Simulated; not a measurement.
# CaTe, PBE0 with spin-orbit coupling: a self-consistent calculation at fixed positions

Program: an electronic-structure code (development build), plane waves with its own PAW datasets. The cell is a known structure type with other elements put in, at an estimated volume. It was generated, and needn't be a real material.

## Input

Lengths are in Å, energies in eV and positions fractional. Keys for the starting density, mixing and convergence are left out.

```yaml
crystal:
  lattice:
    - [0.0, 3.250156, 3.250156]
    - [3.250156, 0.0, 3.250156]
    - [3.250156, 3.250156, 0.0]
  atoms:
    - { symbol: Ca, position: [0.0, 0.0, 0.0] }
    - { symbol: Te, position: [0.25, 0.25, 0.25] }
kpoints:
  mp_grid: { grid: [3, 3, 3], shift: [0, 0, 0] }
magnetization:
  noncollinear: true
  spin_orbit: true
scf:
  occupations: { method: fermi_dirac }
hamiltonian:
  pseudopotentials: { kind: paw_fr }
  xc: pbe0
basis:
  ecutwfc: 420
```

## Result

The hybrid ran on the mesh above. Its free energy and density were then corrected to a 5×5×5 mesh, by adding the change that a PBE run showed between the two meshes.

- Free energy: -8801.7200 eV per cell, -4400.8600 eV per atom (its zero depends on the PAW datasets)
- Valence electrons: 26
- k-points at the start of the run: 4
- Spin: spinor wavefunctions, with every site's spin moment under 0.01 μB

Electrons near each atom are the smooth valence density's integral over a sphere (radii in Å: Ca 1.40, Te 1.40). The spheres may overlap, only waves up to 11 Å⁻¹ are summed, and the values aren't ionic charges.

| Atom | Electrons |
|---|---|
| Ca 1 | 8.60 |
| Te 2 | 14.44 |

Long-wave Fourier components of the smooth valence density, as the integral over the cell of the density times exp(-iG·r), in electrons:

| h k l | d, Å | Re | Im |
|---|---|---|---|
| 0 0 1 | 3.753 | 6.56 | -11.3 |
| 0 1 0 | 3.753 | 6.56 | -11.3 |
| 1 0 0 | 3.753 | 6.56 | -11.3 |
| 1 1 1 | 3.753 | 6.56 | 11.3 |
| 0 1 1 | 3.250 | -4.12 | 0.00 |
| 1 0 1 | 3.250 | -4.12 | 0.00 |
| 1 1 0 | 3.250 | -4.12 | 0.00 |
| 0 1 -1 | 2.298 | 11.4 | 0.00 |
| 1 0 -1 | 2.298 | 11.4 | 0.00 |
| 1 1 2 | 2.298 | 11.4 | 0.00 |
| 1 -1 0 | 2.298 | 11.4 | 0.00 |
| 1 2 1 | 2.298 | 11.4 | 0.00 |
| 2 1 1 | 2.298 | 11.4 | 0.00 |
| 0 1 2 | 1.960 | 3.48 | 5.72 |

This state isn't known to be the ground state.
